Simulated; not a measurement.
# O2GaRb, r2SCAN: a self-consistent calculation at fixed positions

Program: an electronic-structure code (development build), plane waves with its own PAW datasets. The cell is a known structure type with other elements put in, at an estimated volume, with no exact symmetry. It was generated, and needn't be a real material.

## Input

Lengths are in Å, energies in eV and positions fractional. Keys for the starting density, mixing and convergence are left out.

```yaml
crystal:
  lattice:
    - [3.40258426, -0.02348294, 0.02173707]
    - [-1.72162861, 3.00385743, 0.01394584]
    - [-1.66732751, 1.06282157, 6.33765756]
  atoms:
    - { symbol: O, position: [0.192364, 0.760942, 0.668319] }
    - { symbol: O, position: [0.824897, 0.276553, 0.336965] }
    - { symbol: Ga, position: [0.505178, 0.48, 0.509067] }
    - { symbol: Rb, position: [0.045726, 0.016647, 0.998556] }
kpoints:
  mp_grid: { grid: [6, 6, 3], shift: [0.0, 0.5, 0.5] }
magnetization:
  spin_polarized: false
scf:
  occupations: { method: fermi_dirac }
  lower_state_search: "off"
hamiltonian:
  pseudopotentials: { kind: paw }
  xc: r2scan
basis:
  ecutwfc: 500
```

## Result

- Free energy: -8206.2921 eV per cell, -2051.5730 eV per atom (its zero depends on the PAW datasets)
- Energy extrapolated to zero smearing: -8206.2921 eV per cell
- Valence electrons: 34
- k-points at the start of the run: 54
- Spin: not polarised

Electrons near each atom are the smooth valence density's integral over a sphere (radii in Å: O 0.95, Ga 1.40, Rb 1.40). The spheres may overlap, only waves up to 11 Å⁻¹ are summed, and the values aren't ionic charges.

| Atom | Electrons |
|---|---|
| O 1 | 5.58 |
| O 2 | 5.57 |
| Ga 3 | 11.71 |
| Rb 4 | 7.52 |

Long-wave Fourier components of the smooth valence density, as the integral over the cell of the density times exp(-iG·r), in electrons:

| h k l | d, Å | Re | Im |
|---|---|---|---|
| 0 0 1 | 6.339 | -10.2 | 0.80 |
| 0 0 2 | 3.170 | 8.90 | -0.80 |
| 0 1 0 | 2.948 | -5.16 | -1.47 |
| 1 -1 -1 | 2.938 | -3.35 | 0.23 |
| 1 0 0 | 2.914 | -1.31 | -1.06 |
| 0 1 1 | 2.868 | 5.30 | 1.22 |
| 1 -1 0 | 2.842 | 4.23 | -2.60 |
| 1 0 -1 | 2.793 | 3.64 | -0.57 |
| 1 0 1 | 2.523 | 15.9 | -1.94 |
| 1 -1 -2 | 2.519 | 17.3 | -0.40 |
| 0 1 -1 | 2.513 | 18.1 | 0.41 |
| 0 1 2 | 2.371 | 1.47 | -1.35 |
| 1 -1 1 | 2.347 | 0.78 | 1.47 |
| 1 0 -2 | 2.304 | -0.90 | -1.52 |

This state isn't known to be the ground state.
